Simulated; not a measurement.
# Ag2Te4Ga2Cd2H4O4, r2SCAN: a self-consistent calculation at fixed positions

Program: an electronic-structure code (development build), plane waves with its own PAW datasets. The cell is a stack of two films. It was generated, and needn't be a real material.

## Input

Lengths are in Å, energies in eV and positions fractional. Keys for the starting density, mixing and convergence are left out.

```yaml
crystal:
  lattice:
    - [6.056709, 0.047314, 0.118247]
    - [2.772296, -6.091282, 0.04938]
    - [0.187461, 0.009354, 9.984372]
  atoms:
    - { symbol: Ag, position: [0.994622, 0.242629, 0.208178] }
    - { symbol: Ag, position: [0.692898, 0.84924, 0.372314] }
    - { symbol: Te, position: [0.286335, 0.153355, 0.462559] }
    - { symbol: Te, position: [0.582195, 0.548302, 0.289497] }
    - { symbol: Te, position: [0.902608, 0.9306, 0.117376] }
    - { symbol: Te, position: [0.992068, 0.762645, 0.622837] }
    - { symbol: Ga, position: [0.387078, 0.455074, 0.539529] }
    - { symbol: Ga, position: [0.298459, 0.638516, 0.039199] }
    - { symbol: Cd, position: [0.279097, 0.927591, 0.746337] }
    - { symbol: Cd, position: [0.729389, 0.200251, 0.826755] }
    - { symbol: H, position: [0.705134, 0.723466, 0.830982] }
    - { symbol: H, position: [0.294494, 0.434008, 0.737439] }
    - { symbol: H, position: [0.963018, 0.58811, 0.734258] }
    - { symbol: O, position: [0.100919, 0.121986, 0.917582] }
    - { symbol: O, position: [0.602582, 0.636052, 0.841033] }
    - { symbol: O, position: [0.394792, 0.253461, 0.715562] }
    - { symbol: H, position: [0.049423, 0.69834, 0.854032] }
    - { symbol: O, position: [0.983171, 0.755615, 0.772931] }
kpoints:
  mp_grid: { grid: [3, 3, 2], shift: [0.5, 0.5, 0.5] }
magnetization:
  spin_polarized: false
scf:
  occupations: { method: fermi_dirac }
  lower_state_search: "off"
hamiltonian:
  pseudopotentials: { kind: paw }
  xc: r2scan
basis:
  ecutwfc: 500
```

## Result

- Free energy: -69623.7693 eV per cell, -3867.9872 eV per atom (its zero depends on the PAW datasets)
- Energy extrapolated to zero smearing: -69623.6623 eV per cell
- Valence electrons: 196
- k-points at the start of the run: 9
- Spin: not polarised

Electrons near each atom are the smooth valence density's integral over a sphere (radii in Å: Ag 1.40, Te 1.40, Ga 1.40, Cd 1.40, H 0.66, O 0.95). The spheres may overlap, only waves up to 11 Å⁻¹ are summed, and the values aren't ionic charges.

| Atom | Electrons |
|---|---|
| Ag 1 | 18.04 |
| Ag 2 | 18.13 |
| Te 3 | 14.20 |
| Te 4 | 14.14 |
| Te 5 | 14.18 |
| Te 6 | 16.01 |
| Ga 7 | 12.06 |
| Ga 8 | 11.75 |
| Cd 9 | 18.74 |
| Cd 10 | 18.52 |
| H 11 | 0.97 |
| H 12 | 0.77 |
| H 13 | 0.74 |
| O 14 | 5.47 |
| O 15 | 5.71 |
| O 16 | 5.66 |
| H 17 | 1.14 |
| O 18 | 6.62 |

Long-wave Fourier components of the smooth valence density, as its integral over the cell times exp(-iG·r), in electrons:

| h k l | d, Å | Re | Im |
|---|---|---|---|
| 0 0 1 | 9.979 | -8.75 | 10.2 |
| 0 1 0 | 6.113 | 20.5 | 7.39 |
| 1 0 0 | 5.530 | 5.14 | -2.99 |
| 1 1 0 | 5.316 | 21.9 | 2.37 |
| 0 1 -1 | 5.216 | 7.74 | -15.9 |
| 0 1 1 | 5.209 | 1.04 | 7.95 |
| 0 0 2 | 4.989 | -31.3 | 7.14 |
| 1 0 1 | 4.911 | 41.4 | 6.30 |
| 1 0 -1 | 4.765 | -2.07 | 13.9 |
| 1 1 1 | 4.757 | 18.5 | 3.16 |
| 1 1 -1 | 4.629 | 54.9 | -22.5 |
| 0 1 -2 | 3.868 | -20.1 | -2.45 |
| 0 1 2 | 3.863 | -1.87 | 9.51 |
| 1 0 2 | 3.772 | -35.1 | -54.6 |

This state isn't known to be the ground state.
